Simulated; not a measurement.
# Co2O2Cl2, B3LYP: a self-consistent calculation at fixed positions

Program: an electronic-structure code (development build), plane waves with its own PAW datasets. The cell is a known structure type with other elements put in, at an estimated volume. It was generated, and needn't be a real material.

## Input

Lengths are in Å, energies in eV and positions fractional. Keys for the starting density, mixing and convergence are left out.

```yaml
crystal:
  lattice:
    - [3.65177631, 0.0, 0.0]
    - [0.0, 3.05527909, 0.0]
    - [0.0, 0.0, 7.90288679]
  atoms:
    - { symbol: Co, position: [0.25, 0.25, 0.102], spin: 3.0 }
    - { symbol: Co, position: [0.75, 0.75, 0.898], spin: 3.0 }
    - { symbol: O, position: [0.25, 0.75, 0.965] }
    - { symbol: O, position: [0.75, 0.25, 0.035] }
    - { symbol: Cl, position: [0.25, 0.75, 0.32] }
    - { symbol: Cl, position: [0.75, 0.25, 0.68] }
kpoints:
  mp_grid: { grid: [3, 4, 1], shift: [0, 0, 0] }
magnetization:
  spin_polarized: true
scf:
  occupations: { method: gaussian, width: 0.0533 }
hamiltonian:
  pseudopotentials: { kind: paw }
  xc: b3lyp
basis:
  ecutwfc: 420
```

## Result

The hybrid ran on the mesh above. Its free energy and density were then corrected to a 5×6×3 mesh, by adding the change that a BLYP run showed between the two meshes.

- Free energy: -13572.7798 eV per cell, -2262.1300 eV per atom (its zero depends on the PAW datasets)
- Valence electrons: 60
- k-points at the start of the run: 6
- Spin: collinear, with every site's spin moment under 0.01 μB

Electrons near each atom are the smooth valence density's integral over a sphere (radii in Å: Co 1.39, O 0.95, Cl 1.28). The spheres may overlap, only waves up to 11 Å⁻¹ are summed, and the values aren't ionic charges.

| Atom | Electrons |
|---|---|
| Co 1 | 17.62 |
| Co 2 | 17.62 |
| O 3 | 5.81 |
| O 4 | 5.81 |
| Cl 5 | 6.24 |
| Cl 6 | 6.24 |

Long-wave Fourier components of the smooth valence density, as its integral over the cell times exp(-iG·r), in electrons:

| h k l | d, Å | Re | Im |
|---|---|---|---|
| 0 0 1 | 7.903 | 31.5 | 0.00 |
| 0 0 2 | 3.951 | 11.0 | 0.00 |
| 1 0 1 | 3.315 | -20.6 | 0.00 |
| 1 0 -1 | 3.315 | 20.6 | 0.00 |
| 0 1 1 | 2.850 | -10.5 | 0.00 |
| 0 1 -1 | 2.850 | 10.5 | 0.00 |
| 1 0 2 | 2.682 | -14.6 | 0.00 |
| 1 0 -2 | 2.682 | 14.6 | 0.00 |
| 0 0 3 | 2.634 | 3.95 | 0.00 |
| 0 1 2 | 2.417 | -28.0 | 0.00 |
| 0 1 -2 | 2.417 | 28.0 | 0.00 |
| 1 1 0 | 2.343 | -9.85 | 0.00 |
| 1 -1 0 | 2.343 | 9.85 | 0.00 |
| 1 1 1 | 2.247 | -11.6 | 0.00 |

This state isn't known to be the ground state. A hybrid can settle in a wrong state on a partly filled d or f shell, so these values are doubtful.
